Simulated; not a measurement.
# Ir3Pd3Tl3, PBE: a self-consistent calculation at fixed positions

Program: an electronic-structure code (development build), plane waves with its own PAW datasets. The cell is a known structure type with other elements put in, at an estimated volume. It was generated, and needn't be a real material.

## Input

Lengths are in Å, energies in eV and positions fractional. Keys for the starting density, mixing and convergence are left out.

```yaml
crystal:
  lattice:
    - [7.229013, 0.0, 0.0]
    - [-3.614506, 6.26051, 0.0]
    - [0.0, 0.0, 3.697604]
  atoms:
    - { symbol: Ir, position: [0.585, 0.0, 0.5] }
    - { symbol: Ir, position: [0.415, 0.415, 0.5] }
    - { symbol: Ir, position: [0.0, 0.585, 0.5] }
    - { symbol: Pd, position: [0.0, 0.0, 0.5] }
    - { symbol: Tl, position: [0.245, 0.0, 0.0] }
    - { symbol: Tl, position: [0.755, 0.755, 0.0] }
    - { symbol: Tl, position: [0.0, 0.245, 0.0] }
    - { symbol: Pd, position: [0.3333, 0.6667, 0.0] }
    - { symbol: Pd, position: [0.6667, 0.3333, 0.0] }
kpoints:
  mp_grid: { grid: [3, 3, 5], shift: [0.0, 0.0, 0.0] }
magnetization:
  spin_polarized: false
scf:
  occupations: { method: fermi_dirac }
  lower_state_search: "off"
hamiltonian:
  pseudopotentials: { kind: paw }
  xc: pbe
basis:
  ecutwfc: 420
```

## Result

- Free energy: -91050.3505 eV per cell, -10116.7056 eV per atom (its zero depends on the PAW datasets)
- Energy extrapolated to zero smearing: -91050.1932 eV per cell
- Valence electrons: 144
- k-points at the start of the run: 12
- Spin: not polarised

Electrons near each atom are the smooth valence density's integral over a sphere (radii in Å: Ir 1.40, Pd 1.40, Tl 1.40). The spheres may overlap, only waves up to 11 Å⁻¹ are summed, and the values aren't ionic charges.

| Atom | Electrons |
|---|---|
| Ir 1 | 15.60 |
| Ir 2 | 15.60 |
| Ir 3 | 15.60 |
| Pd 4 | 17.77 |
| Tl 5 | 11.47 |
| Tl 6 | 11.47 |
| Tl 7 | 11.47 |
| Pd 8 | 17.27 |
| Pd 9 | 17.27 |

Long-wave Fourier components of the smooth valence density, as its integral over the cell times exp(-iG·r), in electrons:

| h k l | d, Å | Re | Im |
|---|---|---|---|
| 1 0 0 | 6.261 | 0.89 | 0.00 |
| 0 1 0 | 6.261 | 0.89 | 0.00 |
| 1 -1 0 | 6.261 | 0.87 | 0.00 |
| 0 0 1 | 3.698 | 2.90 | 0.00 |
| 1 1 0 | 3.615 | 17.5 | 6.20 |
| 1 -2 0 | 3.615 | 17.5 | 6.20 |
| 2 -1 0 | 3.615 | 17.5 | -6.20 |
| 1 0 1 | 3.184 | -8.99 | 0.00 |
| 1 0 -1 | 3.184 | -8.99 | 0.00 |
| 0 1 1 | 3.184 | -8.99 | 0.00 |
| 0 1 -1 | 3.184 | -8.99 | 0.00 |
| 1 -1 1 | 3.184 | -9.00 | 0.00 |
| 1 -1 -1 | 3.184 | -9.00 | 0.00 |
| 2 0 0 | 3.130 | 13.1 | 0.00 |

This state isn't known to be the ground state.
